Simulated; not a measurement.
# Br6Au2Rb2, PBE: a self-consistent calculation at fixed positions

Program: an electronic-structure code (development build), plane waves with its own PAW datasets. The cell is a slab in vacuum. It was generated, and needn't be a real material.

## Input

Lengths are in Å, energies in eV and positions fractional. Keys for the starting density, mixing and convergence are left out.

```yaml
crystal:
  lattice:
    - [7.288243, 0.0, 0.0]
    - [-3.602083, 7.569396, 0.0]
    - [0.0, 0.0, 16.455222]
  atoms:
    - { symbol: Br, position: [0.058227, 0.71311, 0.140139] }
    - { symbol: Br, position: [0.480622, 0.572596, 0.286487] }
    - { symbol: Au, position: [0.976331, 0.018595, 0.02996] }
    - { symbol: Rb, position: [0.977954, 0.929485, 0.322057] }
    - { symbol: Rb, position: [0.570984, 0.324102, 0.118487] }
    - { symbol: Au, position: [0.280755, 0.647161, 0.214812] }
    - { symbol: Br, position: [0.106648, 0.236783, 0.12204] }
    - { symbol: Br, position: [0.629192, 0.910417, 0.106626] }
    - { symbol: Br, position: [0.42463, 0.019581, 0.298058] }
    - { symbol: Br, position: [0.90528, 0.37044, 0.336142] }
kpoints:
  mp_grid: { grid: [3, 3, 1], shift: [0.0, 0.0, 0.0] }
magnetization:
  spin_polarized: false
scf:
  occupations: { method: fermi_dirac }
  lower_state_search: "off"
hamiltonian:
  pseudopotentials: { kind: paw }
  xc: pbe
basis:
  ecutwfc: 420
```

## Result

- Free energy: -49536.3962 eV per cell, -4953.6396 eV per atom (its zero depends on the PAW datasets)
- Energy extrapolated to zero smearing: -49536.2866 eV per cell
- Valence electrons: 98
- k-points at the start of the run: 5
- Spin: not polarised

Electrons near each atom are the smooth valence density's integral over a sphere (radii in Å: Br 1.40, Au 1.40, Rb 1.40). The spheres may overlap, only waves up to 11 Å⁻¹ are summed, and the values aren't ionic charges.

| Atom | Electrons |
|---|---|
| Br 1 | 6.24 |
| Br 2 | 6.39 |
| Au 3 | 17.82 |
| Rb 4 | 7.44 |
| Rb 5 | 7.44 |
| Au 6 | 18.07 |
| Br 7 | 6.24 |
| Br 8 | 5.98 |
| Br 9 | 5.96 |
| Br 10 | 5.88 |

Long-wave Fourier components of the smooth valence density, as its integral over the cell times exp(-iG·r), in electrons:

| h k l | d, Å | Re | Im |
|---|---|---|---|
| 0 0 1 | 16.455 | 32.4 | -68.7 |
| 0 0 2 | 8.228 | -17.1 | -22.3 |
| 0 1 0 | 7.569 | 10.9 | 8.89 |
| 0 1 1 | 6.877 | 25.9 | 2.42 |
| 0 1 -1 | 6.877 | 2.41 | -5.02 |
| 1 0 0 | 6.581 | 13.9 | -11.6 |
| 1 -1 0 | 6.553 | 5.68 | 14.1 |
| 1 0 1 | 6.111 | -2.72 | -1.10 |
| 1 0 -1 | 6.111 | 26.1 | -0.35 |
| 1 -1 1 | 6.088 | 23.5 | 13.7 |
| 1 -1 -1 | 6.088 | 3.73 | -0.06 |
| 0 1 2 | 5.571 | 24.8 | -16.1 |
| 0 1 -2 | 5.571 | 20.6 | -16.0 |
| 0 0 3 | 5.485 | 8.69 | -4.18 |

This state isn't known to be the ground state.
